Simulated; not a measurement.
# Re16Sc8, RPBE: a self-consistent calculation at fixed positions

Program: an electronic-structure code (development build), plane waves with its own PAW datasets. The cell is strained, with displaced atoms. It was generated, and needn't be a real material.

## Input

Lengths are in Å, energies in eV and positions fractional. Keys for the starting density, mixing and convergence are left out.

```yaml
crystal:
  lattice:
    - [7.952447, 4.674365, 0.048573]
    - [-2.667185, 4.702716, 0.007152]
    - [0.033759, 0.032952, 8.773331]
  atoms:
    - { symbol: Re, position: [0.992951, 0.010849, 0.006539] }
    - { symbol: Re, position: [0.502938, 0.508118, 0.996354] }
    - { symbol: Re, position: [0.988193, 0.002519, 0.494632] }
    - { symbol: Re, position: [0.503466, 0.501306, 0.494861] }
    - { symbol: Sc, position: [0.169416, 0.493391, 0.062753] }
    - { symbol: Sc, position: [0.669531, 0.998897, 0.06334] }
    - { symbol: Sc, position: [0.331159, 0.9945, 0.562191] }
    - { symbol: Sc, position: [0.827116, 0.497802, 0.563037] }
    - { symbol: Sc, position: [0.164962, 0.511771, 0.433174] }
    - { symbol: Sc, position: [0.666221, 0.004414, 0.438629] }
    - { symbol: Sc, position: [0.335001, 0.000653, 0.941638] }
    - { symbol: Sc, position: [0.83458, 0.505489, 0.940869] }
    - { symbol: Re, position: [0.425777, 0.256385, 0.249249] }
    - { symbol: Re, position: [0.91579, 0.755411, 0.24428] }
    - { symbol: Re, position: [0.083285, 0.738565, 0.751306] }
    - { symbol: Re, position: [0.58857, 0.242989, 0.754772] }
    - { symbol: Re, position: [0.167333, 0.985791, 0.252612] }
    - { symbol: Re, position: [0.669244, 0.502649, 0.24385] }
    - { symbol: Re, position: [0.082948, 0.256926, 0.745338] }
    - { symbol: Re, position: [0.582555, 0.754599, 0.744753] }
    - { symbol: Re, position: [0.417473, 0.750405, 0.243048] }
    - { symbol: Re, position: [0.915783, 0.247122, 0.249392] }
    - { symbol: Re, position: [0.338755, 0.500464, 0.750627] }
    - { symbol: Re, position: [0.82632, 0.00681, 0.756252] }
kpoints:
  mp_grid: { grid: [2, 4, 2], shift: [0.5, 0.5, 0.5] }
magnetization:
  spin_polarized: false
scf:
  occupations: { method: fermi_dirac, width: 0.04 }
  lower_state_search: "off"
hamiltonian:
  pseudopotentials: { kind: paw }
  xc: rpbe
basis:
  ecutwfc: 420
```

## Result

- Free energy: -191224.4136 eV per cell, -7967.6839 eV per atom (its zero depends on the PAW datasets)
- Energy extrapolated to zero smearing: -191224.3588 eV per cell
- Valence electrons: 328
- k-points at the start of the run: 8
- Spin: not polarised

Electrons near each atom are the smooth valence density's integral over a sphere (radii in Å: Re 1.40, Sc 1.40). The spheres may overlap, only waves up to 11 Å⁻¹ are summed, and the values aren't ionic charges.

| Atom | Electrons |
|---|---|
| Re 1 | 13.75 |
| Re 2 | 13.78 |
| Re 3 | 13.71 |
| Re 4 | 13.72 |
| Sc 5 | 9.49 |
| Sc 6 | 9.55 |
| Sc 7 | 9.47 |
| Sc 8 | 9.51 |
| Sc 9 | 9.48 |
| Sc 10 | 9.52 |
| Sc 11 | 9.49 |
| Sc 12 | 9.53 |
| Re 13 | 13.72 |
| Re 14 | 13.80 |
| Re 15 | 13.65 |
| Re 16 | 13.79 |
| Re 17 | 13.73 |
| Re 18 | 13.80 |
| Re 19 | 13.65 |
| Re 20 | 13.76 |
| Re 21 | 13.77 |
| Re 22 | 13.82 |
| Re 23 | 13.74 |
| Re 24 | 13.77 |

Long-wave Fourier components of the smooth valence density, as its integral over the cell times exp(-iG·r), in electrons:

| h k l | d, Å | Re | Im |
|---|---|---|---|
| 1 0 0 | 9.223 | -1.30 | 4.31 |
| 0 0 1 | 8.773 | 2.04 | -1.85 |
| 1 0 1 | 6.390 | -0.44 | -0.97 |
| 1 0 -1 | 6.324 | -0.02 | 1.85 |
| 0 1 0 | 5.406 | -0.38 | 1.07 |
| 1 1 0 | 4.696 | 37.0 | 1.13 |
| 1 -1 0 | 4.633 | 31.5 | 3.64 |
| 2 0 0 | 4.612 | 33.9 | 0.80 |
| 0 1 1 | 4.607 | 1.17 | -1.42 |
| 0 1 -1 | 4.597 | -1.86 | 1.10 |
| 0 0 2 | 4.386 | -42.4 | -1.41 |
| 1 1 1 | 4.153 | -16.6 | -3.76 |
| 1 1 -1 | 4.127 | 14.8 | 3.49 |
| 1 -1 1 | 4.102 | -17.0 | -1.91 |

This state isn't known to be the ground state.
